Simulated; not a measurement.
# Pt6Y2, r2SCAN: a self-consistent calculation at fixed positions

Program: an electronic-structure code (development build), plane waves with its own PAW datasets. The cell is a known structure type with other elements put in, at an estimated volume, with no exact symmetry. It was generated, and needn't be a real material.

## Input

Lengths are in Å, energies in eV and positions fractional. Keys for the starting density, mixing and convergence are left out.

```yaml
crystal:
  lattice:
    - [3.03344738, 4.87788408, 0.00059115]
    - [3.07989621, -4.90800014, -0.11524968]
    - [0.07873376, -0.05157642, -4.13948345]
  atoms:
    - { symbol: Pt, position: [0.831721, 0.183952, 0.772351] }
    - { symbol: Pt, position: [0.150635, 0.805176, 0.292619] }
    - { symbol: "Y", position: [0.333676, 0.610583, 0.766998] }
    - { symbol: "Y", position: [0.6258, 0.358262, 0.227412] }
    - { symbol: Pt, position: [0.295053, 0.134419, 0.769117] }
    - { symbol: Pt, position: [0.68022, 0.8753, 0.226533] }
    - { symbol: Pt, position: [0.129183, 0.313945, 0.247854] }
    - { symbol: Pt, position: [0.878472, 0.693017, 0.745069] }
kpoints:
  mp_grid: { grid: [4, 4, 4], shift: [0.0, 0.5, 0.0] }
magnetization:
  spin_polarized: false
scf:
  occupations: { method: fermi_dirac, width: 0.1269 }
  lower_state_search: "off"
hamiltonian:
  pseudopotentials: { kind: paw }
  xc: r2scan
basis:
  ecutwfc: 500
```

## Result

- Free energy: -82943.7447 eV per cell, -10367.9681 eV per atom (its zero depends on the PAW datasets)
- Energy extrapolated to zero smearing: -82943.6510 eV per cell
- Valence electrons: 130
- k-points at the start of the run: 32
- Spin: not polarised

Electrons near each atom are the smooth valence density's integral over a sphere (radii in Å: Pt 1.40, Y 1.40). The spheres may overlap, only waves up to 11 Å⁻¹ are summed, and the values aren't ionic charges.

| Atom | Electrons |
|---|---|
| Pt 1 | 17.43 |
| Pt 2 | 17.45 |
| Y 3 | 9.47 |
| Y 4 | 9.36 |
| Pt 5 | 17.40 |
| Pt 6 | 17.34 |
| Pt 7 | 17.51 |
| Pt 8 | 17.50 |

Long-wave Fourier components of the smooth valence density, as its integral over the cell times exp(-iG·r), in electrons:

| h k l | d, Å | Re | Im |
|---|---|---|---|
| 0 1 0 | 5.203 | 9.02 | -1.15 |
| 1 0 0 | 5.162 | 16.7 | -1.72 |
| 1 -1 0 | 4.892 | 5.09 | 0.95 |
| 0 0 1 | 4.136 | 3.52 | 0.44 |
| 0 1 1 | 3.311 | 9.17 | -5.09 |
| 1 0 1 | 3.258 | -8.34 | 6.16 |
| 1 0 -1 | 3.198 | 2.02 | 1.52 |
| 1 -1 -1 | 3.197 | -10.3 | 3.23 |
| 0 1 -1 | 3.170 | -7.34 | -4.86 |
| 1 -1 1 | 3.122 | 13.7 | 5.69 |
| 1 1 0 | 3.055 | -8.73 | 4.37 |
| 1 -2 0 | 2.888 | -13.3 | 2.09 |
| 2 -1 0 | 2.866 | -13.1 | -4.60 |
| 0 2 0 | 2.602 | -28.4 | -0.28 |

This state isn't known to be the ground state.
